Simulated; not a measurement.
# NF3, a composed functional: a self-consistent calculation at fixed positions

Program: an electronic-structure code (development build), plane waves with its own PAW datasets. The system is an isolated atom, molecule or cluster in a periodic box.

## Input

Lengths are in Å, energies in eV and positions fractional. Keys for the starting density, mixing and convergence are left out.

```yaml
crystal:
  lattice:
    - [9.882218, 0.0, 0.0]
    - [0.0, 10.169909, 0.0]
    - [0.0, 0.0, 9.952615]
  atoms:
    - { symbol: "N", position: [0.493249608, 0.499355403, 0.449236331], spin: 0.25 }
    - { symbol: F, position: [0.568876729, 0.599931001, 0.471060402], spin: 0.25 }
    - { symbol: F, position: [0.428207326, 0.476047055, 0.563719231], spin: 0.25 }
    - { symbol: F, position: [0.571792674, 0.400068999, 0.436280769], spin: 0.25 }
kpoints:
  mp_grid: { grid: [1, 1, 1], shift: [0, 0, 0] }
magnetization:
  spin_polarized: true
scf:
  occupations: { method: gaussian, width: 0.0635 }
hamiltonian:
  pseudopotentials: { kind: paw }
  xc: { exchange: pbe, correlation: pbe, exx: { coeff: 0.078 } }
basis:
  ecutwfc: 420
total_charge: -1
```

## Result

- Free energy: -2803.1303 eV per cell, -700.7826 eV per atom (its zero depends on the PAW datasets)
- Valence electrons: 27
- k-points at the start of the run: 1
- Spin: collinear, with every site's spin moment under 0.01 μB

Electrons near each atom are the smooth valence density's integral over a sphere (radii in Å: N 1.02, F 0.96). The spheres may overlap, only waves up to 11 Å⁻¹ are summed, and the values aren't ionic charges.

| Atom | Electrons |
|---|---|
| N 1 | 6.45 |
| F 2 | 6.94 |
| F 3 | 6.88 |
| F 4 | 6.95 |

Long-wave Fourier components of the smooth valence density, as its integral over the cell times exp(-iG·r), in electrons:

| h k l | d, Å | Re | Im |
|---|---|---|---|
| 0 1 0 | 10.170 | -22.5 | -1.04 |
| 0 0 1 | 9.953 | -23.7 | -2.71 |
| 1 0 0 | 9.882 | -23.1 | 2.63 |
| 0 1 1 | 7.113 | 20.1 | 2.62 |
| 0 1 -1 | 7.113 | 21.0 | -1.24 |
| 1 1 0 | 7.087 | 19.7 | -0.61 |
| 1 -1 0 | 7.087 | 20.5 | -2.38 |
| 1 0 1 | 7.013 | 23.8 | -0.01 |
| 1 0 -1 | 7.013 | 18.5 | -5.03 |
| 1 1 1 | 5.773 | -19.9 | -1.43 |
| 1 1 -1 | 5.773 | -16.0 | 3.25 |
| 1 -1 1 | 5.773 | -21.5 | 0.77 |
| 1 -1 -1 | 5.773 | -16.1 | 3.34 |
| 0 2 0 | 5.085 | 14.1 | 1.90 |

This state isn't known to be the ground state.
